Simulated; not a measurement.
# B2Yb2Rh6, PBE: a self-consistent calculation at fixed positions

Program: an electronic-structure code (development build), plane waves with its own PAW datasets. The cell is strained, with displaced atoms. It was generated, and needn't be a real material.

## Input

Lengths are in Å, energies in eV and positions fractional. Keys for the starting density, mixing and convergence are left out.

```yaml
crystal:
  lattice:
    - [4.000359, 0.118159, -4.192201]
    - [-0.029007, 4.132982, -0.147166]
    - [4.061607, -0.176173, 4.253449]
  atoms:
    - { symbol: B, position: [0.984831, 0.520419, 0.488567] }
    - { symbol: B, position: [0.492866, 0.48422, 0.000494] }
    - { symbol: Yb, position: [0.001831, 0.010306, 0.007226] }
    - { symbol: Yb, position: [0.508783, 0.015459, 0.504728] }
    - { symbol: Rh, position: [0.257965, 0.510018, 0.736009] }
    - { symbol: Rh, position: [0.766345, 0.480758, 0.246547] }
    - { symbol: Rh, position: [0.002018, 0.036645, 0.487672] }
    - { symbol: Rh, position: [0.490447, 0.01526, 0.000791] }
    - { symbol: Rh, position: [0.25864, 0.516007, 0.253774] }
    - { symbol: Rh, position: [0.75329, 0.498399, 0.751139] }
kpoints:
  mp_grid: { grid: [3, 4, 3], shift: [0.0, 0.5, 0.0] }
magnetization:
  spin_polarized: false
scf:
  occupations: { method: fermi_dirac }
  lower_state_search: "off"
hamiltonian:
  pseudopotentials: { kind: paw }
  xc: pbe
basis:
  ecutwfc: 420
```

## Result

- Free energy: -66324.1808 eV per cell, -6632.4181 eV per atom (its zero depends on the PAW datasets)
- Energy extrapolated to zero smearing: -66323.8598 eV per cell
- Valence electrons: 156
- k-points at the start of the run: 18
- Spin: not polarised

Electrons near each atom are the smooth valence density's integral over a sphere (radii in Å: B 1.15, Yb 1.40, Rh 1.40). The spheres may overlap, only waves up to 11 Å⁻¹ are summed, and the values aren't ionic charges.

| Atom | Electrons |
|---|---|
| B 1 | 3.75 |
| B 2 | 3.59 |
| Yb 3 | 22.23 |
| Yb 4 | 22.22 |
| Rh 5 | 16.54 |
| Rh 6 | 16.72 |
| Rh 7 | 16.58 |
| Rh 8 | 16.56 |
| Rh 9 | 16.51 |
| Rh 10 | 16.47 |

Long-wave Fourier components of the smooth valence density, as the integral over the cell of the density times exp(-iG·r), in electrons:

| h k l | d, Å | Re | Im |
|---|---|---|---|
| 0 0 1 | 5.867 | -1.20 | -1.79 |
| 1 0 0 | 5.785 | 0.33 | -0.08 |
| 1 0 -1 | 4.215 | 8.36 | 3.25 |
| 0 1 0 | 4.125 | 7.79 | -6.93 |
| 1 0 1 | 4.030 | 8.11 | -3.88 |
| 0 1 -1 | 3.472 | 2.40 | 2.84 |
| 1 1 0 | 3.422 | 3.04 | -1.01 |
| 1 -1 0 | 3.299 | -3.72 | 0.72 |
| 0 1 1 | 3.285 | 0.24 | 0.41 |
| 1 1 -1 | 3.057 | 14.5 | 0.59 |
| 0 0 2 | 2.934 | 13.9 | -2.37 |
| 1 -1 1 | 2.902 | 14.7 | -3.09 |
| 2 0 0 | 2.893 | 14.0 | 3.98 |
| 1 1 1 | 2.864 | 13.4 | -4.56 |

This state isn't known to be the ground state.
